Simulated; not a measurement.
# S2KCr, a composed functional: a self-consistent calculation at fixed positions

Program: an electronic-structure code (development build), plane waves with its own PAW datasets. The cell is strained, with displaced atoms. It was generated, and needn't be a real material.

## Input

Lengths are in Å, energies in eV and positions fractional. Keys for the starting density, mixing and convergence are left out.

```yaml
crystal:
  lattice:
    - [3.674146, 0.002124, 0.066577]
    - [-1.835233, 3.177693, -0.097636]
    - [0.128567, -2.264018, 7.226637]
  atoms:
    - { symbol: S, position: [0.284137, 0.532297, 0.820198], spin: 0.0 }
    - { symbol: S, position: [0.752424, 0.492817, 0.166621], spin: 0.0 }
    - { symbol: K, position: [0.456238, 0.940215, 0.482582], spin: 0.0 }
    - { symbol: Cr, position: [0.011461, 0.01002, 0.999186], spin: 3.0 }
kpoints:
  mp_grid: { grid: [3, 4, 2], shift: [0, 0, 0] }
magnetization:
  spin_polarized: true
scf:
  occupations: { method: fermi_dirac }
hamiltonian:
  pseudopotentials: { kind: paw }
  xc: { exchange: pbe, correlation: pbe, exx: { coeff: 0.101 } }
basis:
  ecutwfc: 420
```

## Result

The hybrid ran on the mesh above. Its free energy and density were then corrected to a 6×6×3 mesh, by adding the change that a PBE run showed between the two meshes.

- Free energy: -6724.3360 eV per cell, -1681.0840 eV per atom (its zero depends on the PAW datasets)
- Valence electrons: 35
- k-points at the start of the run: 14
- Spin: collinear
- Total spin moment of the cell: about 3.0 μB

Electrons near each atom are the smooth valence density's integral over a sphere (radii in Å: S 1.32, K 1.40, Cr 1.40). The spheres may overlap, only waves up to 11 Å⁻¹ are summed, and the values aren't ionic charges. The spin moments are the program's own, from other spheres that don't overlap.

| Atom | Electrons | Spin moment, μB |
|---|---|---|
| S 1 | 5.38 | -0.10 |
| S 2 | 5.44 | -0.08 |
| K 3 | 7.88 | 0.00 |
| Cr 4 | 13.24 | 2.80 |

Long-wave Fourier components of the smooth valence density, as its integral over the cell times exp(-iG·r), in electrons:

| h k l | d, Å | Re | Im |
|---|---|---|---|
| 0 0 1 | 7.176 | 9.94 | -0.58 |
| 0 0 2 | 3.588 | 11.9 | 1.03 |
| 0 1 -1 | 3.161 | 2.45 | -1.82 |
| 1 0 0 | 3.153 | 3.94 | -2.06 |
| 1 -1 0 | 3.119 | 4.23 | 0.43 |
| 1 -1 1 | 3.090 | 9.62 | -0.02 |
| 1 0 -1 | 3.043 | 9.40 | 0.93 |
| 0 1 0 | 3.014 | 8.72 | 1.71 |
| 0 1 -2 | 2.785 | 16.6 | -0.41 |
| 1 0 1 | 2.753 | 16.9 | 0.88 |
| 1 -1 -1 | 2.676 | 16.7 | -1.34 |
| 1 -1 2 | 2.621 | 0.87 | -0.65 |
| 1 0 -2 | 2.546 | 1.23 | -0.37 |
| 0 1 1 | 2.508 | 2.45 | -2.34 |

This state isn't known to be the ground state.
